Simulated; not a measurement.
# Sr2F2Ga2, PBE: a self-consistent calculation at fixed positions

Program: an electronic-structure code (development build), plane waves with its own PAW datasets. The cell is a known structure type with other elements put in, then strained and with its atoms displaced. It was generated, and needn't be a real material.

## Input

Lengths are in Å, energies in eV and positions fractional. Keys for the starting density, mixing and convergence are left out.

```yaml
crystal:
  lattice:
    - [3.925417, 0.03806, -0.092001]
    - [0.03806, 4.018907, 0.022801]
    - [-0.15515, 0.038452, 6.696203]
  atoms:
    - { symbol: Sr, position: [0.237518, 0.223507, 0.192626] }
    - { symbol: Sr, position: [0.747889, 0.751058, 0.79988] }
    - { symbol: F, position: [0.75041, 0.247238, 0.987734] }
    - { symbol: F, position: [0.225611, 0.747033, 0.991978] }
    - { symbol: Ga, position: [0.255475, 0.244419, 0.64936] }
    - { symbol: Ga, position: [0.747051, 0.727837, 0.338853] }
kpoints:
  mp_grid: { grid: [5, 5, 3], shift: [0.5, 0.5, 0.0] }
magnetization:
  spin_polarized: false
scf:
  occupations: { method: fermi_dirac }
  lower_state_search: "off"
hamiltonian:
  pseudopotentials: { kind: paw }
  xc: pbe
basis:
  ecutwfc: 420
```

## Result

- Free energy: -16274.5425 eV per cell, -2712.4237 eV per atom (its zero depends on the PAW datasets)
- Energy extrapolated to zero smearing: -16274.5157 eV per cell
- Valence electrons: 60
- k-points at the start of the run: 38
- Spin: not polarised

Electrons near each atom are the smooth valence density's integral over a sphere (radii in Å: Sr 1.40, F 0.96, Ga 1.40). The spheres may overlap, only waves up to 11 Å⁻¹ are summed, and the values aren't ionic charges.

| Atom | Electrons |
|---|---|
| Sr 1 | 8.24 |
| Sr 2 | 8.28 |
| F 3 | 6.76 |
| F 4 | 6.76 |
| Ga 5 | 11.88 |
| Ga 6 | 11.89 |

Long-wave Fourier components of the smooth valence density, as its integral over the cell times exp(-iG·r), in electrons:

| h k l | d, Å | Re | Im |
|---|---|---|---|
| 0 0 1 | 6.690 | 5.38 | 0.48 |
| 1 0 0 | 3.922 | 0.79 | 0.11 |
| 0 1 1 | 3.463 | 6.89 | 1.06 |
| 1 0 -1 | 3.454 | -4.44 | 0.96 |
| 0 1 -1 | 3.426 | -5.25 | -0.18 |
| 0 0 2 | 3.345 | -3.81 | 0.56 |
| 1 0 1 | 3.316 | 7.21 | -0.10 |
| 1 1 0 | 2.834 | -15.3 | -1.46 |
| 1 -1 0 | 2.780 | 15.1 | -2.53 |
| 1 1 -1 | 2.634 | 18.8 | 0.56 |
| 1 0 -2 | 2.606 | 21.3 | -1.35 |
| 1 -1 -1 | 2.605 | -15.9 | 1.06 |
| 1 1 1 | 2.587 | 14.6 | 1.99 |
| 0 1 2 | 2.586 | -19.8 | -3.06 |

This state isn't known to be the ground state.
